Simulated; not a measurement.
# NaCl6Hf2, r2SCAN: a self-consistent calculation at fixed positions

Program: an electronic-structure code (development build), plane waves with its own PAW datasets. The system is an isolated atom, molecule or cluster in a periodic box.

## Input

Lengths are in Å, energies in eV and positions fractional. Keys for the starting density, mixing and convergence are left out.

```yaml
crystal:
  lattice:
    - [15.989854, 0.0, 0.0]
    - [0.0, 20.513401, 0.0]
    - [0.0, 0.0, 14.988429]
  atoms:
    - { symbol: Na, position: [0.487702044, 0.499206577, 0.548192089] }
    - { symbol: Cl, position: [0.527310631, 0.611105591, 0.622151537] }
    - { symbol: Hf, position: [0.572545381, 0.707749145, 0.679576489] }
    - { symbol: Cl, position: [0.450952823, 0.390169197, 0.472069566] }
    - { symbol: Cl, position: [0.540286956, 0.765877675, 0.544137515] }
    - { symbol: Hf, position: [0.402406972, 0.29327795, 0.413771204] }
    - { symbol: Cl, position: [0.699644216, 0.699460095, 0.588509775] }
    - { symbol: Cl, position: [0.435827362, 0.234122325, 0.550654464] }
    - { symbol: Cl, position: [0.300355784, 0.345705449, 0.320423511] }
kpoints:
  mp_grid: { grid: [1, 1, 1], shift: [0.0, 0.0, 0.0] }
magnetization:
  spin_polarized: true
scf:
  occupations: { method: methfessel_paxton, width: 0.0559 }
hamiltonian:
  pseudopotentials: { kind: paw }
  xc: r2scan
basis:
  ecutwfc: 500
```

## Result

- Free energy: -39464.5724 eV per cell, -4384.9525 eV per atom (its zero depends on the PAW datasets)
- Energy extrapolated to zero smearing: -39464.5685 eV per cell
- Valence electrons: 103
- k-points at the start of the run: 1
- Spin: collinear
- Total spin moment of the cell: about 3.0 μB

Electrons near each atom are the smooth valence density's integral over a sphere (radii in Å: Na 1.40, Cl 1.28, Hf 1.40). The spheres may overlap, only waves up to 11 Å⁻¹ are summed, and the values aren't ionic charges. The spin moments are the program's own, from other spheres that don't overlap.

| Atom | Electrons | Spin moment, μB |
|---|---|---|
| Na 1 | 8.15 | 0.00 |
| Cl 2 | 6.35 | 0.01 |
| Hf 3 | 23.90 | 0.35 |
| Cl 4 | 6.34 | 0.01 |
| Cl 5 | 6.23 | 0.01 |
| Hf 6 | 23.93 | 0.46 |
| Cl 7 | 6.22 | 0.02 |
| Cl 8 | 6.22 | -0.01 |
| Cl 9 | 6.24 | -0.01 |

Long-wave Fourier components of the smooth valence density, as its integral over the cell times exp(-iG·r), in electrons:

| h k l | d, Å | Re | Im |
|---|---|---|---|
| 0 1 0 | 20.513 | -37.5 | 0.95 |
| 1 0 0 | 15.990 | -82.7 | -5.92 |
| 0 0 1 | 14.988 | -74.4 | 17.4 |
| 1 1 0 | 12.611 | -12.2 | 1.23 |
| 1 -1 0 | 12.611 | 73.0 | 6.57 |
| 0 1 1 | 12.102 | -18.6 | 3.48 |
| 0 1 -1 | 12.102 | 73.8 | 13.1 |
| 1 0 1 | 10.935 | 33.8 | -11.1 |
| 1 0 -1 | 10.935 | 87.8 | 26.0 |
| 0 2 0 | 10.257 | -52.8 | 2.74 |
| 1 1 1 | 9.650 | 50.9 | -6.59 |
| 1 1 -1 | 9.650 | -38.6 | -14.4 |
| 1 -1 1 | 9.650 | -78.1 | 12.7 |
| 1 -1 -1 | 9.650 | -26.9 | -4.98 |

This state isn't known to be the ground state.
